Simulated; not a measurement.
# BaB2O5Cu, BLYP: a self-consistent calculation at fixed positions

Program: an electronic-structure code (development build), plane waves with its own PAW datasets. The cell matches entry 1510883 of the Crystallography Open Database, at 1.038 times its volume per atom.

## Input

Lengths are in Å, energies in eV and positions fractional. Keys for the starting density, mixing and convergence are left out.

```yaml
crystal:
  lattice:
    - [3.2828, 4.639455, 0.0]
    - [3.2828, -4.639455, 0.0]
    - [0.430009, 0.0, -3.997292]
  atoms:
    - { symbol: Ba, position: [0.0, 0.0, 0.0] }
    - { symbol: B, position: [0.4879, 0.8705, 0.6] }
    - { symbol: B, position: [0.1295, 0.5121, 0.4] }
    - { symbol: O, position: [0.238, 0.762, 0.5] }
    - { symbol: O, position: [0.5411, 0.0853, 0.757] }
    - { symbol: O, position: [0.9147, 0.4589, 0.243] }
    - { symbol: O, position: [0.6666, 0.7608, 0.535] }
    - { symbol: O, position: [0.2392, 0.3334, 0.465] }
    - { symbol: Cu, position: [0.5898, 0.4102, 0.5] }
kpoints:
  mp_grid: { grid: [4, 4, 5], shift: [0.5, 0.5, 0.0] }
magnetization:
  spin_polarized: false
scf:
  occupations: { method: fermi_dirac }
  lower_state_search: "off"
hamiltonian:
  pseudopotentials: { kind: paw }
  xc: blyp
basis:
  ecutwfc: 420
```

## Result

- Free energy: -15770.3156 eV per cell, -1752.2573 eV per atom (its zero depends on the PAW datasets)
- Energy extrapolated to zero smearing: -15770.2516 eV per cell
- Valence electrons: 65
- k-points at the start of the run: 26
- Spin: not polarised

Electrons near each atom are the smooth valence density's integral over a sphere (radii in Å: Ba 1.40, B 1.15, O 0.95, Cu 1.40). The spheres may overlap, only waves up to 11 Å⁻¹ are summed, and the values aren't ionic charges.

| Atom | Electrons |
|---|---|
| Ba 1 | 7.35 |
| B 2 | 5.15 |
| B 3 | 5.15 |
| O 4 | 5.96 |
| O 5 | 5.85 |
| O 6 | 5.85 |
| O 7 | 5.87 |
| O 8 | 5.87 |
| Cu 9 | 18.98 |

Long-wave Fourier components of the smooth valence density, as its integral over the cell times exp(-iG·r), in electrons:

| h k l | d, Å | Re | Im |
|---|---|---|---|
| 0 1 0 | 5.339 | -11.0 | -5.53 |
| 1 0 0 | 5.339 | -11.0 | 5.53 |
| 1 -1 0 | 4.639 | 3.55 | -10.3 |
| 0 0 1 | 3.997 | -28.4 | 0.00 |
| 0 1 1 | 3.343 | 17.6 | 12.4 |
| 1 0 1 | 3.343 | 17.6 | -12.4 |
| 1 1 0 | 3.264 | 6.77 | 0.00 |
| 0 1 -1 | 3.074 | 19.0 | -8.58 |
| 1 0 -1 | 3.074 | 19.0 | 8.58 |
| 1 -1 1 | 3.028 | -4.64 | 7.38 |
| 1 -1 -1 | 3.028 | -4.64 | 7.38 |
| 1 -2 0 | 2.795 | 4.58 | 13.9 |
| 2 -1 0 | 2.795 | 4.58 | 13.9 |
| 1 1 1 | 2.672 | -11.5 | 0.00 |

This state isn't known to be the ground state.
